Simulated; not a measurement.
# CdIn2Te4, PBE: a self-consistent calculation at fixed positions

Program: an electronic-structure code (development build), plane waves with its own PAW datasets. The cell is a slab in vacuum. It was generated, and needn't be a real material.

## Input

Lengths are in Å, energies in eV and positions fractional. Keys for the starting density, mixing and convergence are left out.

```yaml
crystal:
  lattice:
    - [7.618953, 0.0, 0.0]
    - [-0.028862, 8.859297, 0.0]
    - [0.0, 0.0, 10.925802]
  atoms:
    - { symbol: Cd, position: [0.206818, 0.688072, 0.213312] }
    - { symbol: In, position: [0.223053, 0.194405, 0.209282] }
    - { symbol: In, position: [0.707482, 0.429922, 0.1998] }
    - { symbol: Te, position: [0.873423, 0.172813, 0.139642] }
    - { symbol: Te, position: [0.36129, 0.430955, 0.114471] }
    - { symbol: Te, position: [0.874328, 0.692169, 0.125188] }
    - { symbol: Te, position: [0.389183, 0.931683, 0.135679] }
kpoints:
  mp_grid: { grid: [3, 2, 1], shift: [0.5, 0.5, 0.0] }
magnetization:
  spin_polarized: false
scf:
  occupations: { method: fermi_dirac }
  lower_state_search: "off"
hamiltonian:
  pseudopotentials: { kind: paw }
  xc: pbe
basis:
  ecutwfc: 420
```

## Result

- Free energy: -47369.5825 eV per cell, -6767.0832 eV per atom (its zero depends on the PAW datasets)
- Energy extrapolated to zero smearing: -47369.5724 eV per cell
- Valence electrons: 110
- k-points at the start of the run: 3
- Spin: not polarised

Electrons near each atom are the smooth valence density's integral over a sphere (radii in Å: Cd 1.40, In 1.40, Te 1.40). The spheres may overlap, only waves up to 11 Å⁻¹ are summed, and the values aren't ionic charges.

| Atom | Electrons |
|---|---|
| Cd 1 | 18.74 |
| In 2 | 11.49 |
| In 3 | 11.43 |
| Te 4 | 14.09 |
| Te 5 | 14.19 |
| Te 6 | 14.08 |
| Te 7 | 14.08 |

Long-wave Fourier components of the smooth valence density, as its integral over the cell times exp(-iG·r), in electrons:

| h k l | d, Å | Re | Im |
|---|---|---|---|
| 0 0 1 | 10.926 | 53.6 | -86.4 |
| 0 1 0 | 8.859 | -12.0 | 1.97 |
| 1 0 0 | 7.619 | 3.89 | -17.6 |
| 0 1 1 | 6.881 | -2.54 | 10.2 |
| 0 1 -1 | 6.881 | -6.22 | -9.48 |
| 1 0 1 | 6.250 | -16.0 | -8.23 |
| 1 0 -1 | 6.250 | 16.3 | 0.22 |
| 1 -1 0 | 5.786 | -8.20 | -7.79 |
| 1 1 0 | 5.767 | 9.65 | -0.38 |
| 0 0 2 | 5.463 | -36.2 | -72.2 |
| 1 -1 1 | 5.113 | -7.37 | 7.46 |
| 1 -1 -1 | 5.113 | 7.21 | -11.2 |
| 1 1 1 | 5.100 | -0.67 | -8.30 |
| 1 1 -1 | 5.100 | 3.19 | 11.5 |

This state isn't known to be the ground state.
